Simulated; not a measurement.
# Y3Al6, a composed functional: a self-consistent calculation at fixed positions

Program: an electronic-structure code (development build), plane waves with its own PAW datasets. The cell is a known structure type with other elements put in, at an estimated volume. It was generated, and needn't be a real material.

## Input

Lengths are in Å, energies in eV and positions fractional. Keys for the starting density, mixing and convergence are left out.

```yaml
crystal:
  lattice:
    - [5.125102, 0.0, 0.0]
    - [-2.562551, 4.438473, 0.0]
    - [0.0, 0.0, 7.139068]
  atoms:
    - { symbol: "Y", position: [0.5, 0.5, 0.1667] }
    - { symbol: "Y", position: [0.0, 0.5, 0.83337] }
    - { symbol: "Y", position: [0.5, 0.0, 0.50003] }
    - { symbol: Al, position: [0.8382, 0.1618, 0.1667] }
    - { symbol: Al, position: [0.6764, 0.8382, 0.83337] }
    - { symbol: Al, position: [0.8382, 0.6764, 0.50003] }
    - { symbol: Al, position: [0.1618, 0.8382, 0.1667] }
    - { symbol: Al, position: [0.3236, 0.1618, 0.83337] }
    - { symbol: Al, position: [0.1618, 0.3236, 0.50003] }
kpoints:
  mp_grid: { grid: [4, 4, 3], shift: [0.0, 0.0, 0.5] }
magnetization:
  spin_polarized: false
scf:
  occupations: { method: fermi_dirac }
  lower_state_search: "off"
hamiltonian:
  pseudopotentials: { kind: paw }
  xc: { exchange: r2scan, correlation: pbesol }
basis:
  ecutwfc: 500
```

## Result

- Free energy: -14851.3903 eV per cell, -1650.1545 eV per atom (its zero depends on the PAW datasets)
- Energy extrapolated to zero smearing: -14851.2408 eV per cell
- Valence electrons: 51
- k-points at the start of the run: 8
- Spin: not polarised

Electrons near each atom are the smooth valence density's integral over a sphere (radii in Å: Y 1.40, Al 1.40). The spheres may overlap, only waves up to 11 Å⁻¹ are summed, and the values aren't ionic charges.

| Atom | Electrons |
|---|---|
| Y 1 | 9.23 |
| Y 2 | 9.23 |
| Y 3 | 9.23 |
| Al 4 | 2.24 |
| Al 5 | 2.24 |
| Al 6 | 2.24 |
| Al 7 | 2.24 |
| Al 8 | 2.24 |
| Al 9 | 2.24 |

Long-wave Fourier components of the smooth valence density, as its integral over the cell times exp(-iG·r), in electrons:

| h k l | d, Å | Re | Im |
|---|---|---|---|
| 1 0 0 | 4.439 | -5.85 | 0.00 |
| 1 -1 0 | 4.439 | -5.85 | 0.00 |
| 0 1 0 | 4.439 | -5.85 | 0.00 |
| 1 0 1 | 3.769 | 5.64 | 9.77 |
| 1 0 -1 | 3.769 | 5.64 | -9.77 |
| 1 -1 1 | 3.769 | 5.64 | -9.77 |
| 1 -1 -1 | 3.769 | 5.64 | 9.77 |
| 0 1 1 | 3.769 | -11.3 | 0.00 |
| 0 1 -1 | 3.769 | -11.3 | 0.00 |
| 1 0 2 | 2.782 | -4.39 | 7.61 |
| 1 0 -2 | 2.782 | -4.39 | -7.61 |
| 1 -1 2 | 2.782 | -4.40 | -7.61 |
| 1 -1 -2 | 2.782 | -4.40 | 7.61 |
| 0 1 2 | 2.782 | 8.79 | 0.00 |

This state isn't known to be the ground state.
